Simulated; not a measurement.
# Ge2CaAu2, r2SCAN: a self-consistent calculation at fixed positions

Program: an electronic-structure code (development build), plane waves with its own PAW datasets. The cell is a known structure type with other elements put in, then strained and with its atoms displaced. It was generated, and needn't be a real material.

## Input

Lengths are in Å, energies in eV and positions fractional. Keys for the starting density, mixing and convergence are left out.

```yaml
crystal:
  lattice:
    - [-0.011062, 4.386388, -0.003758]
    - [4.356553, -0.011062, -0.009871]
    - [2.184479, 2.19213, -5.192703]
  atoms:
    - { symbol: Ge, position: [0.396635, 0.386818, 0.269295] }
    - { symbol: Ge, position: [0.578285, 0.636908, 0.789219] }
    - { symbol: Ca, position: [0.994198, 0.963984, 0.007545] }
    - { symbol: Au, position: [0.796709, 0.266157, 0.533126] }
    - { symbol: Au, position: [0.251271, 0.764129, 0.502033] }
kpoints:
  mp_grid: { grid: [5, 5, 4], shift: [0.5, 0.5, 0.5] }
magnetization:
  spin_polarized: false
scf:
  occupations: { method: fermi_dirac }
  lower_state_search: "off"
hamiltonian:
  pseudopotentials: { kind: paw }
  xc: r2scan
basis:
  ecutwfc: 500
```

## Result

- Free energy: -36756.5172 eV per cell, -7351.3034 eV per atom (its zero depends on the PAW datasets)
- Energy extrapolated to zero smearing: -36756.4903 eV per cell
- Valence electrons: 76
- k-points at the start of the run: 50
- Spin: not polarised

Electrons near each atom are the smooth valence density's integral over a sphere (radii in Å: Ge 1.40, Ca 1.40, Au 1.40). The spheres may overlap, only waves up to 11 Å⁻¹ are summed, and the values aren't ionic charges.

| Atom | Electrons |
|---|---|
| Ge 1 | 13.27 |
| Ge 2 | 13.15 |
| Ca 3 | 8.38 |
| Au 4 | 18.06 |
| Au 5 | 18.05 |

Long-wave Fourier components of the smooth valence density, as its integral over the cell times exp(-iG·r), in electrons:

| h k l | d, Å | Re | Im |
|---|---|---|---|
| 0 0 1 | 5.186 | -22.3 | 2.87 |
| 1 0 1 | 4.042 | -12.9 | 3.10 |
| 1 0 0 | 4.037 | -7.84 | -1.82 |
| 0 1 1 | 4.023 | -6.51 | 4.91 |
| 0 1 0 | 4.010 | -9.21 | 2.76 |
| 1 -1 0 | 3.099 | 0.71 | 3.20 |
| 1 1 1 | 3.083 | 2.79 | 5.93 |
| 1 0 2 | 2.717 | 25.0 | -6.84 |
| 0 1 2 | 2.714 | 11.0 | -2.74 |
| 1 0 -1 | 2.713 | 12.6 | 2.73 |
| 0 1 -1 | 2.702 | 14.8 | 2.65 |
| 1 -1 -1 | 2.663 | 30.4 | 2.05 |
| 1 -1 1 | 2.658 | 22.1 | -4.46 |
| 1 1 2 | 2.655 | 20.9 | -7.41 |

This state isn't known to be the ground state.
